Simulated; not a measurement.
# Tl4Zr2S6, PBEsol: a self-consistent calculation at fixed positions

Program: an electronic-structure code (development build), plane waves with its own PAW datasets. The cell is a slab in vacuum. It was generated, and needn't be a real material.

## Input

Lengths are in Å, energies in eV and positions fractional. Keys for the starting density, mixing and convergence are left out.

```yaml
crystal:
  lattice:
    - [3.681751, 0.0, 0.0]
    - [-0.016179, 10.347015, 0.0]
    - [0.0, 0.0, 23.71391135]
  atoms:
    - { symbol: Tl, position: [0.233403, 0.622887, 0.51830745] }
    - { symbol: Tl, position: [0.745179, 0.307337, 0.47753743] }
    - { symbol: Tl, position: [0.26084, 0.990935, 0.41553977] }
    - { symbol: Tl, position: [0.742722, 0.939803, 0.58266043] }
    - { symbol: Zr, position: [0.239576, 0.26497, 0.63757692] }
    - { symbol: Zr, position: [0.748275, 0.658838, 0.36448304] }
    - { symbol: S, position: [0.260954, 0.14605, 0.54492135] }
    - { symbol: S, position: [0.766746, 0.779247, 0.45614555] }
    - { symbol: S, position: [0.243452, 0.71631, 0.65272403] }
    - { symbol: S, position: [0.727732, 0.208075, 0.34727597] }
    - { symbol: S, position: [0.249837, 0.506039, 0.39593458] }
    - { symbol: S, position: [0.744922, 0.42447, 0.60340016] }
kpoints:
  mp_grid: { grid: [5, 2, 1], shift: [0.5, 0.5, 0.0] }
magnetization:
  spin_polarized: false
scf:
  occupations: { method: fermi_dirac }
hamiltonian:
  pseudopotentials: { kind: paw }
  xc: pbesol
basis:
  ecutwfc: 420
efield:
  axis: 3
  dipole_correction: true
```

## Result

- Free energy: -58748.1611 eV per cell, -4895.6801 eV per atom (its zero depends on the PAW datasets)
- Energy extrapolated to zero smearing: -58747.9664 eV per cell
- Valence electrons: 112
- k-points at the start of the run: 5
- Spin: not polarised

Electrons near each atom are the smooth valence density's integral over a sphere (radii in Å: Tl 1.40, Zr 1.40, S 1.32). The spheres may overlap, only waves up to 11 Å⁻¹ are summed, and the values aren't ionic charges.

| Atom | Electrons |
|---|---|
| Tl 1 | 11.18 |
| Tl 2 | 11.16 |
| Tl 3 | 11.15 |
| Tl 4 | 11.16 |
| Zr 5 | 9.88 |
| Zr 6 | 9.94 |
| S 7 | 5.24 |
| S 8 | 5.26 |
| S 9 | 4.84 |
| S 10 | 4.86 |
| S 11 | 5.23 |
| S 12 | 5.17 |

Long-wave Fourier components of the smooth valence density, as the integral over the cell of the density times exp(-iG·r), in electrons:

| h k l | d, Å | Re | Im |
|---|---|---|---|
| 0 0 1 | 23.714 | -90.8 | -0.34 |
| 0 0 2 | 11.857 | 41.8 | 0.74 |
| 0 1 0 | 10.347 | -2.51 | -0.65 |
| 0 1 1 | 9.484 | 7.07 | 1.71 |
| 0 1 -1 | 9.484 | -4.52 | -1.35 |
| 0 0 3 | 7.905 | 3.48 | -1.07 |
| 0 1 2 | 7.796 | -7.84 | -1.77 |
| 0 1 -2 | 7.796 | 9.37 | 3.13 |
| 0 1 3 | 6.281 | 6.06 | 1.44 |
| 0 1 -3 | 6.281 | -6.42 | -3.00 |
| 0 0 4 | 5.928 | -22.4 | 1.06 |
| 0 2 0 | 5.173 | -8.81 | -5.42 |
| 0 1 4 | 5.144 | -3.96 | -1.25 |
| 0 1 -4 | 5.144 | -6.02 | 0.29 |

This state isn't known to be the ground state.
